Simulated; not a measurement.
# O4Sr2Pb, PBE: a self-consistent calculation at fixed positions

Program: an electronic-structure code (development build), plane waves with its own PAW datasets. The cell is a known structure type with other elements put in, then strained and with its atoms displaced. It was generated, and needn't be a real material.

## Input

Lengths are in Å, energies in eV and positions fractional. Keys for the starting density, mixing and convergence are left out.

```yaml
crystal:
  lattice:
    - [-0.054615, 4.1533, -0.04762]
    - [4.045979, -0.054615, 0.073813]
    - [1.881423, 2.123057, -6.209082]
  atoms:
    - { symbol: O, position: [0.024362, 0.471692, 0.993279] }
    - { symbol: O, position: [0.500014, 0.016034, 0.008097] }
    - { symbol: Sr, position: [0.356267, 0.33043, 0.300286] }
    - { symbol: Sr, position: [0.63121, 0.636939, 0.71877] }
    - { symbol: Pb, position: [0.014463, 0.03983, 0.00353] }
    - { symbol: O, position: [0.164883, 0.141643, 0.677542] }
    - { symbol: O, position: [0.861046, 0.887482, 0.31462] }
kpoints:
  mp_grid: { grid: [5, 5, 3], shift: [0.5, 0.5, 0.5] }
magnetization:
  spin_polarized: false
scf:
  occupations: { method: cold, width: 0.1955 }
  lower_state_search: "off"
hamiltonian:
  pseudopotentials: { kind: paw }
  xc: pbe
basis:
  ecutwfc: 420
```

## Result

- Free energy: -21265.1711 eV per cell, -3037.8816 eV per atom (its zero depends on the PAW datasets)
- Energy extrapolated to zero smearing: -21265.1711 eV per cell
- Valence electrons: 58
- k-points at the start of the run: 38
- Spin: not polarised

Electrons near each atom are the smooth valence density's integral over a sphere (radii in Å: O 0.95, Sr 1.40, Pb 1.40). The spheres may overlap, only waves up to 11 Å⁻¹ are summed, and the values aren't ionic charges.

| Atom | Electrons |
|---|---|
| O 1 | 5.95 |
| O 2 | 5.78 |
| Sr 3 | 8.10 |
| Sr 4 | 8.06 |
| Pb 5 | 13.37 |
| O 6 | 5.68 |
| O 7 | 5.72 |

Long-wave Fourier components of the smooth valence density, as the integral over the cell of the density times exp(-iG·r), in electrons:

| h k l | d, Å | Re | Im |
|---|---|---|---|
| 0 0 1 | 6.218 | 14.3 | -0.19 |
| 1 0 1 | 3.965 | 7.51 | -1.51 |
| 1 0 0 | 3.911 | 7.31 | -2.45 |
| 0 1 0 | 3.886 | 9.43 | -5.07 |
| 0 1 1 | 3.805 | 4.81 | -4.89 |
| 0 0 2 | 3.109 | 2.47 | 0.30 |
| 1 0 2 | 2.967 | 6.82 | -1.23 |
| 0 1 -1 | 2.948 | 7.07 | -0.09 |
| 1 -1 0 | 2.935 | 16.4 | 1.66 |
| 1 0 -1 | 2.901 | 6.33 | 0.13 |
| 1 1 1 | 2.859 | 15.1 | -2.65 |
| 0 1 2 | 2.843 | 5.85 | -3.81 |
| 1 -1 1 | 2.698 | -6.89 | 2.14 |
| 1 -1 -1 | 2.612 | -7.45 | 2.10 |

This state isn't known to be the ground state.
